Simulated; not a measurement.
# Ir2Sr2Sn8, r2SCAN: a self-consistent calculation at fixed positions

Program: an electronic-structure code (development build), plane waves with its own PAW datasets. The cell is a known structure type with other elements put in, then strained and with its atoms displaced. It was generated, and needn't be a real material.

## Input

Lengths are in Å, energies in eV and positions fractional. Keys for the starting density, mixing and convergence are left out.

```yaml
crystal:
  lattice:
    - [-0.026151, 6.927094, -0.049494]
    - [6.923252, -0.026151, 0.008824]
    - [3.440956, 3.493071, -5.921585]
  atoms:
    - { symbol: Ir, position: [0.271078, 0.243662, 0.469353] }
    - { symbol: Ir, position: [0.754544, 0.781966, 0.507225] }
    - { symbol: Sr, position: [0.04327, 0.002056, 0.002768] }
    - { symbol: Sr, position: [0.464809, 0.474888, 0.010264] }
    - { symbol: Sn, position: [0.651882, 0.506024, 0.279566] }
    - { symbol: Sn, position: [0.484636, 0.058373, 0.269716] }
    - { symbol: Sn, position: [0.04982, 0.218503, 0.253837] }
    - { symbol: Sn, position: [0.247137, 0.721304, 0.230953] }
    - { symbol: Sn, position: [0.813425, 0.27823, 0.74465] }
    - { symbol: Sn, position: [0.007396, 0.830852, 0.684848] }
    - { symbol: Sn, position: [0.423808, 0.917869, 0.764674] }
    - { symbol: Sn, position: [0.307507, 0.493002, 0.675094] }
kpoints:
  mp_grid: { grid: [3, 3, 3], shift: [0.0, 0.0, 0.0] }
magnetization:
  spin_polarized: false
scf:
  occupations: { method: fermi_dirac, width: 0.0156 }
  lower_state_search: "off"
hamiltonian:
  pseudopotentials: { kind: paw }
  xc: r2scan
basis:
  ecutwfc: 500
```

## Result

- Free energy: -79312.6089 eV per cell, -6609.3841 eV per atom (its zero depends on the PAW datasets)
- Energy extrapolated to zero smearing: -79312.6078 eV per cell
- Valence electrons: 166
- k-points at the start of the run: 14
- Spin: not polarised

Electrons near each atom are the smooth valence density's integral over a sphere (radii in Å: Ir 1.40, Sr 1.40, Sn 1.40). The spheres may overlap, only waves up to 11 Å⁻¹ are summed, and the values aren't ionic charges.

| Atom | Electrons |
|---|---|
| Ir 1 | 16.34 |
| Ir 2 | 15.85 |
| Sr 3 | 8.37 |
| Sr 4 | 8.57 |
| Sn 5 | 12.33 |
| Sn 6 | 12.47 |
| Sn 7 | 12.39 |
| Sn 8 | 12.34 |
| Sn 9 | 12.16 |
| Sn 10 | 12.29 |
| Sn 11 | 12.41 |
| Sn 12 | 12.28 |

Long-wave Fourier components of the smooth valence density, as its integral over the cell times exp(-iG·r), in electrons:

| h k l | d, Å | Re | Im |
|---|---|---|---|
| 1 0 1 | 6.011 | -5.85 | 6.06 |
| 0 1 0 | 5.978 | 5.19 | -1.35 |
| 0 1 1 | 5.965 | -9.47 | 1.57 |
| 1 0 0 | 5.936 | -7.08 | -16.9 |
| 0 0 1 | 5.901 | -25.4 | -4.76 |
| 1 -1 0 | 4.915 | 20.1 | -0.58 |
| 1 1 1 | 4.878 | 19.6 | -2.76 |
| 1 -1 1 | 3.799 | -22.2 | -6.28 |
| 1 1 2 | 3.775 | -6.16 | 4.58 |
| 1 -1 -1 | 3.755 | -12.5 | 6.51 |
| 1 1 0 | 3.744 | 2.44 | -4.68 |
| 2 0 1 | 3.463 | -0.18 | -6.55 |
| 0 2 1 | 3.462 | -5.14 | -1.95 |
| 1 0 2 | 3.442 | -1.41 | -4.66 |

This state isn't known to be the ground state.
